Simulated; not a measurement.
# Sm2Cs2Se6Zn2, a composed functional: a self-consistent calculation at fixed positions

Program: an electronic-structure code (development build), plane waves with its own PAW datasets. The cell matches entry 4317670 of the Crystallography Open Database, at 1.041 times its volume per atom.

## Input

Lengths are in Å, energies in eV and positions fractional. Keys for the starting density, mixing and convergence are left out.

```yaml
crystal:
  lattice:
    - [4.249525, 0.0, 0.0]
    - [2.124763, -7.98173, 0.0]
    - [0.0, 0.0, -11.250323]
  atoms:
    - { symbol: Sm, position: [0.0, 0.0, 0.0] }
    - { symbol: Sm, position: [0.0, 0.0, 0.5] }
    - { symbol: Cs, position: [0.74053, 0.51894, 0.75] }
    - { symbol: Cs, position: [0.25947, 0.48106, 0.25] }
    - { symbol: Se, position: [0.37981, 0.24038, 0.93795] }
    - { symbol: Se, position: [0.62019, 0.75962, 0.43795] }
    - { symbol: Se, position: [0.62019, 0.75962, 0.06205] }
    - { symbol: Se, position: [0.37981, 0.24038, 0.56205] }
    - { symbol: Se, position: [0.05473, 0.89054, 0.75] }
    - { symbol: Se, position: [0.94527, 0.10946, 0.25] }
    - { symbol: Zn, position: [0.45985, 0.0803, 0.75] }
    - { symbol: Zn, position: [0.54015, 0.9197, 0.25] }
kpoints:
  mp_grid: { grid: [5, 3, 2], shift: [0.0, 0.0, 0.5] }
magnetization:
  spin_polarized: false
scf:
  occupations: { method: cold, width: 0.2453 }
hamiltonian:
  pseudopotentials: { kind: paw }
  xc: { exchange: r2scan, correlation: pbesol }
basis:
  ecutwfc: 500
```

## Result

- Free energy: -67505.5582 eV per cell, -5625.4632 eV per atom (its zero depends on the PAW datasets)
- Energy extrapolated to zero smearing: -67505.5703 eV per cell
- Valence electrons: 170
- k-points at the start of the run: 15 (the crystal's symmetry wasn't imposed)
- Spin: not polarised

Electrons near each atom are the smooth valence density's integral over a sphere (radii in Å: Sm 1.40, Cs 1.40, Se 1.40, Zn 1.40). The spheres may overlap, only waves up to 11 Å⁻¹ are summed, and the values aren't ionic charges.

| Atom | Electrons |
|---|---|
| Sm 1 | 13.58 |
| Sm 2 | 13.58 |
| Cs 3 | 6.70 |
| Cs 4 | 6.70 |
| Se 5 | 15.12 |
| Se 6 | 15.12 |
| Se 7 | 15.12 |
| Se 8 | 15.12 |
| Se 9 | 15.16 |
| Se 10 | 15.16 |
| Zn 11 | 11.22 |
| Zn 12 | 11.22 |

Long-wave Fourier components of the smooth valence density, as its integral over the cell times exp(-iG·r), in electrons:

| h k l | d, Å | Re | Im |
|---|---|---|---|
| 0 1 0 | 7.982 | 60.3 | 0.00 |
| 0 1 1 | 6.510 | 12.6 | 0.00 |
| 0 1 -1 | 6.510 | -12.6 | 0.00 |
| 0 0 2 | 5.625 | 4.21 | 0.00 |
| 0 1 2 | 4.598 | -1.92 | 0.00 |
| 0 1 -2 | 4.598 | -1.92 | 0.00 |
| 1 1 0 | 4.106 | -10.7 | 0.00 |
| 1 0 0 | 4.106 | -10.7 | 0.00 |
| 0 2 0 | 3.991 | -5.07 | 0.00 |
| 1 1 1 | 3.858 | -17.4 | 0.00 |
| 1 1 -1 | 3.858 | 17.4 | 0.00 |
| 1 0 1 | 3.858 | 17.4 | 0.00 |
| 1 0 -1 | 3.858 | -17.4 | 0.00 |
| 0 2 1 | 3.761 | -4.32 | 0.00 |

This state isn't known to be the ground state.
